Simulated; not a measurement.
# Ta2Er2O7, r2SCAN: a self-consistent calculation at fixed positions

Program: an electronic-structure code (development build), plane waves with its own PAW datasets. The cell is a crystal's, with a point defect. It was generated, and needn't be a real material.

## Input

Lengths are in Å, energies in eV and positions fractional. Keys for the starting density, mixing and convergence are left out.

```yaml
crystal:
  lattice:
    - [5.42839, -0.017415, -0.004612]
    - [-0.017919, 5.48384, -0.027987]
    - [-0.591765, -0.024189, 5.074268]
  atoms:
    - { symbol: Ta, position: [0.256549, 0.312659, 0.997145] }
    - { symbol: Ta, position: [0.747268, 0.684047, 0.001356] }
    - { symbol: Er, position: [0.267991, 0.782797, 0.50258] }
    - { symbol: Er, position: [0.745439, 0.236622, 0.503027] }
    - { symbol: O, position: [0.00938, 0.426644, 0.706503] }
    - { symbol: O, position: [0.494887, 0.567186, 0.709896] }
    - { symbol: O, position: [0.996299, 0.565057, 0.270956] }
    - { symbol: O, position: [0.095931, 0.088533, 0.256268] }
    - { symbol: O, position: [0.378889, 0.094511, 0.75576] }
    - { symbol: O, position: [0.901386, 0.914141, 0.757497] }
    - { symbol: O, position: [0.614179, 0.921877, 0.25268] }
kpoints:
  mp_grid: { grid: [4, 4, 4], shift: [0.5, 0.5, 0.5] }
magnetization:
  spin_polarized: false
scf:
  occupations: { method: gaussian, width: 0.0625 }
hamiltonian:
  pseudopotentials: { kind: paw }
  xc: r2scan
basis:
  ecutwfc: 500
```

## Result

- Free energy: -48072.9398 eV per cell, -4370.2673 eV per atom (its zero depends on the PAW datasets)
- Energy extrapolated to zero smearing: -48072.9056 eV per cell
- Valence electrons: 112
- k-points at the start of the run: 32
- Spin: not polarised

Electrons near each atom are the smooth valence density's integral over a sphere (radii in Å: Ta 1.40, Er 1.40, O 0.95). The spheres may overlap, only waves up to 11 Å⁻¹ are summed, and the values aren't ionic charges.

| Atom | Electrons |
|---|---|
| Ta 1 | 11.27 |
| Ta 2 | 11.39 |
| Er 3 | 20.35 |
| Er 4 | 20.19 |
| O 5 | 5.81 |
| O 6 | 5.84 |
| O 7 | 5.79 |
| O 8 | 5.66 |
| O 9 | 5.77 |
| O 10 | 5.67 |
| O 11 | 5.70 |

Long-wave Fourier components of the smooth valence density, as its integral over the cell times exp(-iG·r), in electrons:

| h k l | d, Å | Re | Im |
|---|---|---|---|
| 0 1 0 | 5.484 | 1.55 | 1.02 |
| 1 0 0 | 5.391 | 3.23 | -0.35 |
| 0 0 1 | 5.074 | -20.9 | 5.84 |
| 1 0 -1 | 3.931 | -0.76 | 5.09 |
| 1 -1 0 | 3.859 | -14.9 | 1.62 |
| 1 1 0 | 3.830 | 6.97 | -5.04 |
| 0 1 -1 | 3.743 | -10.1 | 4.42 |
| 0 1 1 | 3.705 | -5.39 | -4.24 |
| 1 0 1 | 3.497 | 2.65 | -4.66 |
| 1 1 -1 | 3.198 | -39.4 | -0.54 |
| 1 -1 -1 | 3.191 | 41.3 | -5.39 |
| 1 -1 1 | 2.964 | 43.1 | 3.53 |
| 1 1 1 | 2.932 | -39.9 | 8.25 |
| 0 2 0 | 2.742 | -17.7 | -0.29 |

This state isn't known to be the ground state.
